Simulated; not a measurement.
# C2PtRb2, HSE06 with spin-orbit coupling: a self-consistent calculation at fixed positions

Program: an electronic-structure code (development build), plane waves with its own PAW datasets. The cell is strained, with displaced atoms. It was generated, and needn't be a real material.

## Input

Lengths are in Å, energies in eV and positions fractional. Keys for the starting density, mixing and convergence are left out.

```yaml
crystal:
  lattice:
    - [5.437095, 0.193115, -0.041309]
    - [-2.551304, 4.412922, -0.073545]
    - [-0.040199, -0.105848, 5.315017]
  atoms:
    - { symbol: C, position: [0.996599, 0.990029, 0.381197] }
    - { symbol: C, position: [0.999705, 0.99646, 0.618892] }
    - { symbol: Pt, position: [0.999842, 0.982499, 0.991317] }
    - { symbol: Rb, position: [0.332919, 0.667002, 0.2706] }
    - { symbol: Rb, position: [0.670308, 0.34441, 0.730335] }
kpoints:
  mp_grid: { grid: [2, 2, 2], shift: [0, 0, 0] }
magnetization:
  noncollinear: true
  spin_orbit: true
scf:
  occupations: { method: methfessel_paxton, width: 0.074 }
hamiltonian:
  pseudopotentials: { kind: paw_fr }
  xc: hse06
basis:
  ecutwfc: 420
```

## Result

The hybrid ran on the mesh above. Its free energy and density were then corrected to a 4×4×4 mesh, by adding the change that a PBE run showed between the two meshes.

- Free energy: -19577.0522 eV per cell, -3915.4104 eV per atom (its zero depends on the PAW datasets)
- Valence electrons: 44
- k-points at the start of the run: 8
- Spin: spinor wavefunctions, with every site's spin moment under 0.01 μB

Electrons near each atom are the smooth valence density's integral over a sphere (radii in Å: C 1.06, Pt 1.40, Rb 1.40). The spheres may overlap, only waves up to 11 Å⁻¹ are summed, and the values aren't ionic charges.

| Atom | Electrons |
|---|---|
| C 1 | 4.27 |
| C 2 | 4.33 |
| Pt 3 | 17.24 |
| Rb 4 | 7.48 |
| Rb 5 | 7.48 |

Long-wave Fourier components of the smooth valence density, as its integral over the cell times exp(-iG·r), in electrons:

| h k l | d, Å | Re | Im |
|---|---|---|---|
| 0 0 1 | 5.311 | 8.58 | 0.84 |
| 1 0 0 | 4.802 | 15.3 | 0.15 |
| 1 -1 0 | 4.505 | 14.9 | -1.92 |
| 0 1 0 | 4.498 | 14.3 | 2.09 |
| 1 0 -1 | 3.622 | 18.1 | -0.80 |
| 1 0 1 | 3.505 | 0.37 | 0.74 |
| 0 1 -1 | 3.502 | 0.54 | 0.76 |
| 1 -1 1 | 3.451 | 17.4 | -0.35 |
| 1 -1 -1 | 3.420 | 0.21 | -2.08 |
| 0 1 1 | 3.367 | 16.8 | 1.49 |
| 2 -1 0 | 2.713 | 20.9 | -1.02 |
| 1 1 0 | 2.708 | 20.9 | 0.98 |
| 0 0 2 | 2.656 | 3.25 | 1.12 |
| 1 -2 0 | 2.548 | 19.0 | -1.85 |

This state isn't known to be the ground state.
